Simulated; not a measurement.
# Sb4Ca4In4, PBE: a self-consistent calculation at fixed positions

Program: an electronic-structure code (development build), plane waves with its own PAW datasets. The cell is a known structure type with other elements put in, at an estimated volume. It was generated, and needn't be a real material.

## Input

Lengths are in Å, energies in eV and positions fractional. Keys for the starting density, mixing and convergence are left out.

```yaml
crystal:
  lattice:
    - [7.359815, 0.0, 0.0]
    - [0.0, 7.04541, 0.0]
    - [-3.481805, 0.0, 6.824588]
  atoms:
    - { symbol: Sb, position: [0.34, 0.3867, 0.6053] }
    - { symbol: Sb, position: [0.66, 0.8867, 0.8947] }
    - { symbol: Sb, position: [0.66, 0.6133, 0.3947] }
    - { symbol: Sb, position: [0.34, 0.1133, 0.1053] }
    - { symbol: Ca, position: [0.8127, 0.3585, 0.0662] }
    - { symbol: Ca, position: [0.1873, 0.8585, 0.4338] }
    - { symbol: Ca, position: [0.1873, 0.6415, 0.9338] }
    - { symbol: Ca, position: [0.8127, 0.1415, 0.5662] }
    - { symbol: In, position: [0.0378, 0.1956, 0.3896] }
    - { symbol: In, position: [0.9622, 0.6956, 0.1104] }
    - { symbol: In, position: [0.9622, 0.8044, 0.6104] }
    - { symbol: In, position: [0.0378, 0.3044, 0.8896] }
kpoints:
  mp_grid: { grid: [3, 3, 3], shift: [0.5, 0.0, 0.0] }
magnetization:
  spin_polarized: false
scf:
  occupations: { method: cold, width: 0.021 }
  lower_state_search: "off"
hamiltonian:
  pseudopotentials: { kind: paw }
  xc: pbe
basis:
  ecutwfc: 420
```

## Result

- Free energy: -55586.7694 eV per cell, -4632.2308 eV per atom (its zero depends on the PAW datasets)
- Energy extrapolated to zero smearing: -55586.7691 eV per cell
- Valence electrons: 152
- k-points at the start of the run: 10
- Spin: not polarised

Electrons near each atom are the smooth valence density's integral over a sphere (radii in Å: Sb 1.40, Ca 1.40, In 1.40). The spheres may overlap, only waves up to 11 Å⁻¹ are summed, and the values aren't ionic charges.

| Atom | Electrons |
|---|---|
| Sb 1 | 13.10 |
| Sb 2 | 13.10 |
| Sb 3 | 13.10 |
| Sb 4 | 13.10 |
| Ca 5 | 8.74 |
| Ca 6 | 8.74 |
| Ca 7 | 8.74 |
| Ca 8 | 8.74 |
| In 9 | 11.88 |
| In 10 | 11.88 |
| In 11 | 11.88 |
| In 12 | 11.88 |

Long-wave Fourier components of the smooth valence density, as its integral over the cell times exp(-iG·r), in electrons:

| h k l | d, Å | Re | Im |
|---|---|---|---|
| 1 0 0 | 6.556 | 29.1 | 0.00 |
| 0 1 1 | 4.902 | 0.48 | 0.00 |
| 0 1 -1 | 4.902 | 0.48 | 0.00 |
| 1 1 0 | 4.800 | -13.6 | 0.00 |
| 1 -1 0 | 4.800 | 13.6 | 0.00 |
| 1 1 -1 | 4.737 | -4.47 | 0.00 |
| 1 -1 -1 | 4.737 | -4.47 | 0.00 |
| 1 0 -2 | 3.820 | 16.0 | 0.00 |
| 0 2 0 | 3.523 | -25.7 | 0.00 |
| 1 1 1 | 3.426 | -49.4 | 0.00 |
| 1 -1 1 | 3.426 | -49.4 | 0.00 |
| 0 0 2 | 3.412 | 32.0 | 0.00 |
| 1 1 -2 | 3.358 | -32.5 | 0.00 |
| 1 -1 -2 | 3.358 | 32.5 | 0.00 |

This state isn't known to be the ground state.
